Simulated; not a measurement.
# AgO2Co, r2SCAN0: a self-consistent calculation at fixed positions

Program: an electronic-structure code (development build), plane waves with its own PAW datasets. The cell is a known structure type with other elements put in, then strained and with its atoms displaced. It was generated, and needn't be a real material.

## Input

Lengths are in Å, energies in eV and positions fractional. Keys for the starting density, mixing and convergence are left out.

```yaml
crystal:
  lattice:
    - [2.935298, 0.005786, 0.015442]
    - [-1.462639, 2.533247, -0.017179]
    - [-1.434494, 0.820216, 5.947114]
  atoms:
    - { symbol: Ag, position: [0.94161, 0.017692, 0.994304] }
    - { symbol: O, position: [0.166199, 0.902904, 0.310181] }
    - { symbol: O, position: [0.855387, 0.096246, 0.699656] }
    - { symbol: Co, position: [0.463559, 0.536903, 0.490381], spin: 3.0 }
kpoints:
  mp_grid: { grid: [7, 7, 3], shift: [0, 0, 0] }
magnetization:
  spin_polarized: true
scf:
  occupations: { method: fermi_dirac }
hamiltonian:
  pseudopotentials: { kind: paw }
  xc: r2scan0
basis:
  ecutwfc: 500
```

## Result

- Free energy: -13865.7149 eV per cell, -3466.4287 eV per atom (its zero depends on the PAW datasets)
- Energy extrapolated to zero smearing: -13865.7149 eV per cell
- Valence electrons: 48
- k-points at the start of the run: 74
- Spin: collinear
- Total spin moment of the cell: about 4.0 μB

Electrons near each atom are the smooth valence density's integral over a sphere (radii in Å: Ag 1.40, O 0.95, Co 1.39). The spheres may overlap, only waves up to 11 Å⁻¹ are summed, and the values aren't ionic charges. The spin moments are the program's own, from other spheres that don't overlap.

| Atom | Electrons | Spin moment, μB |
|---|---|---|
| Ag 1 | 18.91 | 0.07 |
| O 2 | 5.86 | 0.36 |
| O 3 | 5.87 | 0.33 |
| Co 4 | 16.84 | 2.93 |

Long-wave Fourier components of the smooth valence density, as the integral over the cell of the density times exp(-iG·r), in electrons:

| h k l | d, Å | Re | Im |
|---|---|---|---|
| 0 0 1 | 5.958 | -2.21 | -0.17 |
| 0 0 2 | 2.979 | 17.9 | 2.78 |
| 1 0 0 | 2.521 | 3.69 | 1.05 |
| 0 1 0 | 2.514 | 6.40 | 1.40 |
| 1 -1 -1 | 2.506 | 6.94 | -0.04 |
| 1 -1 0 | 2.448 | 19.1 | 9.80 |
| 1 0 -1 | 2.444 | 25.3 | 5.11 |
| 0 1 1 | 2.435 | 23.2 | -2.72 |
| 1 0 1 | 2.216 | 12.0 | 7.36 |
| 0 1 -1 | 2.213 | 13.6 | -4.56 |
| 1 -1 -2 | 2.193 | 13.9 | 7.21 |
| 1 -1 1 | 2.081 | -6.81 | 0.04 |
| 1 0 -2 | 2.068 | -7.37 | 1.56 |
| 0 1 2 | 2.061 | -7.15 | 1.09 |

This state isn't known to be the ground state. A hybrid can settle in a wrong state on a partly filled d or f shell, so these values are doubtful.
